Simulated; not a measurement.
# Rb2Pa2F12, a composed functional: a self-consistent calculation at fixed positions

Program: an electronic-structure code (development build), plane waves with its own PAW datasets. The cell is disordered. It was generated, and needn't be a real material.

## Input

Lengths are in Å, energies in eV and positions fractional. Keys for the starting density, mixing and convergence are left out.

```yaml
crystal:
  lattice:
    - [6.373564, 0.610115, 0.283898]
    - [0.386842, 6.430264, 0.151152]
    - [1.371508, 1.215376, 7.315491]
  atoms:
    - { symbol: Rb, position: [0.784728, 0.827613, 0.667729] }
    - { symbol: Rb, position: [0.279126, 0.282512, 0.12406] }
    - { symbol: Pa, position: [0.86866, 0.332367, 0.570547] }
    - { symbol: Pa, position: [0.451285, 0.68954, 0.353737] }
    - { symbol: F, position: [0.881391, 0.549888, 0.031494] }
    - { symbol: F, position: [0.241183, 0.798736, 0.689915] }
    - { symbol: F, position: [0.075157, 0.493499, 0.822679] }
    - { symbol: F, position: [0.083051, 0.887834, 0.232021] }
    - { symbol: F, position: [0.690889, 0.054921, 0.178434] }
    - { symbol: F, position: [0.683692, 0.453808, 0.941825] }
    - { symbol: F, position: [0.140872, 0.212345, 0.808806] }
    - { symbol: F, position: [0.228141, 0.936733, 0.877972] }
    - { symbol: F, position: [0.418972, 0.593226, 0.800778] }
    - { symbol: F, position: [0.337501, 0.363678, 0.643014] }
    - { symbol: F, position: [0.583309, 0.919922, 0.017608] }
    - { symbol: F, position: [0.906093, 0.603735, 0.248189] }
kpoints:
  mp_grid: { grid: [3, 3, 3], shift: [0.0, 0.0, 0.5] }
magnetization:
  spin_polarized: false
scf:
  occupations: { method: fermi_dirac, width: 0.0603 }
  lower_state_search: "off"
hamiltonian:
  pseudopotentials: { kind: paw }
  xc:
    exchange: { pbe: { weight: 1.0, kappa: 0.76, mu: 0.1517 } }
    correlation: pbesol
basis:
  ecutwfc: 420
```

## Result

- Free energy: -43136.8104 eV per cell, -2696.0507 eV per atom (its zero depends on the PAW datasets)
- Energy extrapolated to zero smearing: -43136.6171 eV per cell
- Valence electrons: 128
- k-points at the start of the run: 14
- Spin: not polarised

Electrons near each atom are the smooth valence density's integral over a sphere (radii in Å: Rb 1.40, Pa 1.40, F 0.96). The spheres may overlap, only waves up to 11 Å⁻¹ are summed, and the values aren't ionic charges.

| Atom | Electrons |
|---|---|
| Rb 1 | 7.47 |
| Rb 2 | 7.45 |
| Pa 3 | 9.51 |
| Pa 4 | 9.38 |
| F 5 | 6.52 |
| F 6 | 6.56 |
| F 7 | 6.54 |
| F 8 | 6.55 |
| F 9 | 6.54 |
| F 10 | 6.53 |
| F 11 | 6.53 |
| F 12 | 6.48 |
| F 13 | 6.54 |
| F 14 | 6.59 |
| F 15 | 6.58 |
| F 16 | 6.57 |

Long-wave Fourier components of the smooth valence density, as the integral over the cell of the density times exp(-iG·r), in electrons:

| h k l | d, Å | Re | Im |
|---|---|---|---|
| 0 0 1 | 7.224 | 15.5 | 13.2 |
| 0 1 0 | 6.279 | -14.0 | 10.4 |
| 1 0 0 | 6.182 | 4.93 | -5.61 |
| 1 0 1 | 5.294 | 14.5 | 3.28 |
| 0 1 1 | 5.178 | 9.28 | -11.1 |
| 1 1 0 | 4.682 | -6.83 | -10.6 |
| 1 1 1 | 4.569 | -6.64 | 2.49 |
| 0 1 -1 | 4.396 | -3.47 | 8.75 |
| 1 0 -1 | 4.265 | -16.4 | 0.19 |
| 1 -1 0 | 4.172 | -2.76 | 1.04 |
| 1 -1 1 | 3.672 | -9.76 | -5.97 |
| 0 0 2 | 3.612 | -17.7 | -6.06 |
| 1 -1 -1 | 3.557 | 4.47 | -13.2 |
| 1 1 -1 | 3.499 | -21.2 | -7.80 |

This state isn't known to be the ground state.
